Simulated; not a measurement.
# Cd3Li3La3, r2SCAN: a self-consistent calculation at fixed positions

Program: an electronic-structure code (development build), plane waves with its own PAW datasets. The cell is a known structure type with other elements put in, at an estimated volume. It was generated, and needn't be a real material.

## Input

Lengths are in Å, energies in eV and positions fractional. Keys for the starting density, mixing and convergence are left out.

```yaml
crystal:
  lattice:
    - [3.814687, 6.607231, 0.0]
    - [-3.814687, 6.607231, 0.0]
    - [0.0, 0.0, 4.035941]
  atoms:
    - { symbol: Cd, position: [0.75076, 0.24924, 0.5] }
    - { symbol: Cd, position: [0.24924, 0.0, 0.5] }
    - { symbol: Cd, position: [0.0, 0.75076, 0.5] }
    - { symbol: Li, position: [0.0, 0.0, 0.0] }
    - { symbol: La, position: [0.40929, 0.59071, 0.0] }
    - { symbol: La, position: [0.59071, 0.0, 0.0] }
    - { symbol: La, position: [0.0, 0.40929, 0.0] }
    - { symbol: Li, position: [0.6667, 0.6666, 0.5] }
    - { symbol: Li, position: [0.3333, 0.3334, 0.5] }
kpoints:
  mp_grid: { grid: [3, 3, 5], shift: [0.0, 0.0, 0.5] }
magnetization:
  spin_polarized: false
scf:
  occupations: { method: fermi_dirac }
  lower_state_search: "off"
hamiltonian:
  pseudopotentials: { kind: paw }
  xc: r2scan
basis:
  ecutwfc: 500
```

## Result

- Free energy: -44215.0238 eV per cell, -4912.7804 eV per atom (its zero depends on the PAW datasets)
- Energy extrapolated to zero smearing: -44214.8699 eV per cell
- Valence electrons: 102
- k-points at the start of the run: 12
- Spin: not polarised

Electrons near each atom are the smooth valence density's integral over a sphere (radii in Å: Cd 1.40, Li 1.40, La 1.40). The spheres may overlap, only waves up to 11 Å⁻¹ are summed, and the values aren't ionic charges.

| Atom | Electrons |
|---|---|
| Cd 1 | 18.87 |
| Cd 2 | 18.87 |
| Cd 3 | 18.87 |
| Li 4 | 2.88 |
| La 5 | 8.23 |
| La 6 | 8.23 |
| La 7 | 8.23 |
| Li 8 | 2.90 |
| Li 9 | 2.90 |

Long-wave Fourier components of the smooth valence density, as its integral over the cell times exp(-iG·r), in electrons:

| h k l | d, Å | Re | Im |
|---|---|---|---|
| 0 1 0 | 6.607 | 12.5 | 0.00 |
| 1 1 0 | 6.607 | 12.5 | 0.00 |
| 1 0 0 | 6.607 | 12.5 | 0.00 |
| 0 0 1 | 4.036 | -31.9 | 0.00 |
| 1 2 0 | 3.815 | -16.0 | -19.8 |
| 1 -1 0 | 3.815 | -16.0 | -19.8 |
| 2 1 0 | 3.815 | -16.0 | 19.8 |
| 0 1 1 | 3.444 | -14.1 | 0.00 |
| 0 1 -1 | 3.444 | -14.1 | 0.00 |
| 1 0 1 | 3.444 | -14.1 | 0.00 |
| 1 0 -1 | 3.444 | -14.1 | 0.00 |
| 1 1 1 | 3.444 | -14.1 | 0.00 |
| 1 1 -1 | 3.444 | -14.1 | 0.00 |
| 0 2 0 | 3.304 | -5.95 | 0.00 |

This state isn't known to be the ground state.
